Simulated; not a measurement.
# ReO2Ca2I2, PBE: a self-consistent calculation at fixed positions

Program: an electronic-structure code (development build), plane waves with its own PAW datasets. The cell is a known structure type with other elements put in, then strained and with its atoms displaced. It was generated, and needn't be a real material.

## Input

Lengths are in Å, energies in eV and positions fractional. Keys for the starting density, mixing and convergence are left out.

```yaml
crystal:
  lattice:
    - [-0.010877, 3.999958, 0.110469]
    - [4.289389, -0.010877, 0.06791]
    - [2.00773, 1.780589, -7.874295]
  atoms:
    - { symbol: Re, position: [0.98158, 0.01888, 0.000406] }
    - { symbol: O, position: [0.47992, 0.020742, 0.967896] }
    - { symbol: O, position: [0.020996, 0.530301, 0.973702] }
    - { symbol: Ca, position: [0.373963, 0.364441, 0.205983] }
    - { symbol: Ca, position: [0.584545, 0.635276, 0.777384] }
    - { symbol: I, position: [0.188176, 0.16426, 0.639569] }
    - { symbol: I, position: [0.838593, 0.797298, 0.370354] }
kpoints:
  mp_grid: { grid: [5, 4, 3], shift: [0.0, 0.0, 0.5] }
magnetization:
  spin_polarized: false
scf:
  occupations: { method: fermi_dirac, width: 0.1251 }
  lower_state_search: "off"
hamiltonian:
  pseudopotentials: { kind: paw }
  xc: pbe
basis:
  ecutwfc: 420
```

## Result

- Free energy: -30665.8165 eV per cell, -4380.8309 eV per atom (its zero depends on the PAW datasets)
- Energy extrapolated to zero smearing: -30665.6896 eV per cell
- Valence electrons: 81
- k-points at the start of the run: 31
- Spin: not polarised

Electrons near each atom are the smooth valence density's integral over a sphere (radii in Å: Re 1.40, O 0.95, Ca 1.40, I 1.40). The spheres may overlap, only waves up to 11 Å⁻¹ are summed, and the values aren't ionic charges.

| Atom | Electrons |
|---|---|
| Re 1 | 13.81 |
| O 2 | 5.71 |
| O 3 | 5.64 |
| Ca 4 | 8.46 |
| Ca 5 | 8.51 |
| I 6 | 15.25 |
| I 7 | 15.19 |

Long-wave Fourier components of the smooth valence density, as its integral over the cell times exp(-iG·r), in electrons:

| h k l | d, Å | Re | Im |
|---|---|---|---|
| 0 0 1 | 7.951 | 8.30 | 2.93 |
| 0 1 0 | 4.174 | 11.7 | 0.26 |
| 0 1 1 | 4.106 | 8.69 | -0.54 |
| 0 0 2 | 3.976 | 4.66 | 2.46 |
| 1 0 0 | 3.926 | 10.9 | -2.47 |
| 1 0 1 | 3.826 | 9.03 | -3.24 |
| 0 1 -1 | 3.388 | -4.60 | -4.51 |
| 0 1 2 | 3.282 | -8.97 | -1.47 |
| 1 0 -1 | 3.278 | -7.24 | 1.61 |
| 1 0 2 | 3.110 | -5.40 | 3.57 |
| 1 -1 0 | 2.933 | 29.3 | -2.09 |
| 1 1 1 | 2.913 | 29.7 | 1.87 |
| 1 1 0 | 2.792 | -12.0 | 0.99 |
| 1 -1 -1 | 2.768 | -8.41 | 4.36 |

This state isn't known to be the ground state.
